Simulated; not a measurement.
# F2Se2Eu2, PBE: a self-consistent calculation at fixed positions

Program: an electronic-structure code (development build), plane waves with its own PAW datasets. The cell is a known structure type with other elements put in, then strained and with its atoms displaced. It was generated, and needn't be a real material.

## Input

Lengths are in Å, energies in eV and positions fractional. Keys for the starting density, mixing and convergence are left out.

```yaml
crystal:
  lattice:
    - [4.183014, 0.005411, -0.015272]
    - [0.005411, 4.206871, 0.0556]
    - [-0.026697, 0.097196, 7.260283]
  atoms:
    - { symbol: F, position: [0.800468, 0.265073, 0.010156] }
    - { symbol: F, position: [0.238133, 0.734435, 0.012049] }
    - { symbol: Se, position: [0.208777, 0.210596, 0.627917] }
    - { symbol: Se, position: [0.773539, 0.706579, 0.326602] }
    - { symbol: Eu, position: [0.22706, 0.306139, 0.258764] }
    - { symbol: Eu, position: [0.762561, 0.794076, 0.753977] }
kpoints:
  mp_grid: { grid: [4, 4, 3], shift: [0.5, 0.0, 0.0] }
magnetization:
  spin_polarized: false
scf:
  occupations: { method: fermi_dirac }
  lower_state_search: "off"
hamiltonian:
  pseudopotentials: { kind: paw }
  xc: pbe
basis:
  ecutwfc: 420
```

## Result

- Free energy: -30083.5196 eV per cell, -5013.9199 eV per atom (its zero depends on the PAW datasets)
- Energy extrapolated to zero smearing: -30082.6877 eV per cell
- Valence electrons: 80
- k-points at the start of the run: 24
- Spin: not polarised

Electrons near each atom are the smooth valence density's integral over a sphere (radii in Å: F 0.96, Se 1.40, Eu 1.40). The spheres may overlap, only waves up to 11 Å⁻¹ are summed, and the values aren't ionic charges.

| Atom | Electrons |
|---|---|
| F 1 | 6.65 |
| F 2 | 6.65 |
| Se 3 | 15.15 |
| Se 4 | 15.12 |
| Eu 5 | 14.72 |
| Eu 6 | 14.58 |

Long-wave Fourier components of the smooth valence density, as its integral over the cell times exp(-iG·r), in electrons:

| h k l | d, Å | Re | Im |
|---|---|---|---|
| 0 0 1 | 7.258 | -4.17 | -3.44 |
| 0 1 0 | 4.206 | -2.42 | 0.15 |
| 1 0 0 | 4.183 | 10.4 | 0.04 |
| 0 1 1 | 3.682 | -3.56 | 15.8 |
| 1 0 -1 | 3.636 | 2.15 | 3.41 |
| 0 0 2 | 3.629 | -17.5 | -2.05 |
| 1 0 1 | 3.613 | -3.65 | 2.98 |
| 0 1 -1 | 3.598 | 0.59 | -8.46 |
| 1 1 0 | 2.970 | -28.0 | -2.62 |
| 1 -1 0 | 2.962 | 27.5 | 3.42 |
| 0 1 2 | 2.784 | -16.4 | -10.6 |
| 1 -1 -1 | 2.765 | -20.9 | 2.21 |
| 1 1 1 | 2.762 | 22.4 | 5.09 |
| 1 0 -2 | 2.751 | 16.8 | -4.34 |

This state isn't known to be the ground state.
